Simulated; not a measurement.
# Ba2Zn2P2F2, r2SCAN0: a self-consistent calculation at fixed positions

Program: an electronic-structure code (development build), plane waves with its own PAW datasets. The cell is strained, with displaced atoms. It was generated, and needn't be a real material.

## Input

Lengths are in Å, energies in eV and positions fractional. Keys for the starting density, mixing and convergence are left out.

```yaml
crystal:
  lattice:
    - [4.219918, 0.017833, 0.058046]
    - [0.017833, 4.195412, -0.005669]
    - [0.13208, -0.012899, 9.970877]
  atoms:
    - { symbol: Ba, position: [0.238099, 0.25893, 0.338938] }
    - { symbol: Ba, position: [0.74758, 0.741031, 0.668121] }
    - { symbol: Zn, position: [0.255664, 0.765693, 0.00271] }
    - { symbol: Zn, position: [0.747263, 0.25678, 0.013378] }
    - { symbol: P, position: [0.76078, 0.732155, 0.14574] }
    - { symbol: P, position: [0.267965, 0.249603, 0.845494] }
    - { symbol: F, position: [0.252602, 0.734214, 0.505852] }
    - { symbol: F, position: [0.742239, 0.255073, 0.497189] }
kpoints:
  mp_grid: { grid: [3, 3, 1], shift: [0, 0, 0] }
magnetization:
  spin_polarized: false
scf:
  occupations: { method: fermi_dirac }
hamiltonian:
  pseudopotentials: { kind: paw }
  xc: r2scan0
basis:
  ecutwfc: 500
```

## Result

The hybrid ran on the mesh above. Its free energy and density were then corrected to a 4×4×2 mesh, by adding the change that an r2SCAN run showed between the two meshes.

- Free energy: -21725.1858 eV per cell, -2715.6482 eV per atom (its zero depends on the PAW datasets)
- Valence electrons: 68
- k-points at the start of the run: 5
- Spin: not polarised

Electrons near each atom are the smooth valence density's integral over a sphere (radii in Å: Ba 1.40, Zn 1.40, P 1.39, F 0.96). The spheres may overlap, only waves up to 11 Å⁻¹ are summed, and the values aren't ionic charges.

| Atom | Electrons |
|---|---|
| Ba 1 | 7.32 |
| Ba 2 | 7.31 |
| Zn 3 | 11.16 |
| Zn 4 | 11.18 |
| P 5 | 4.56 |
| P 6 | 4.45 |
| F 7 | 6.76 |
| F 8 | 6.76 |

Long-wave Fourier components of the smooth valence density, as its integral over the cell times exp(-iG·r), in electrons:

| h k l | d, Å | Re | Im |
|---|---|---|---|
| 0 0 1 | 9.968 | 5.62 | -0.64 |
| 0 0 2 | 4.984 | 25.1 | -2.14 |
| 1 0 0 | 4.219 | -0.77 | 0.04 |
| 0 1 0 | 4.195 | -1.24 | -0.08 |
| 1 0 1 | 3.923 | -3.31 | -0.52 |
| 0 1 -1 | 3.871 | 6.32 | 0.06 |
| 0 1 1 | 3.863 | -3.44 | 0.58 |
| 1 0 -1 | 3.848 | 2.61 | 1.06 |
| 0 0 3 | 3.323 | 9.58 | -3.21 |
| 1 0 2 | 3.264 | 10.7 | -0.24 |
| 0 1 -2 | 3.214 | -10.2 | -0.34 |
| 0 1 2 | 3.205 | 10.1 | 0.26 |
| 1 0 -2 | 3.178 | -11.9 | -0.19 |
| 1 1 0 | 2.987 | 17.5 | -0.98 |

This state isn't known to be the ground state.
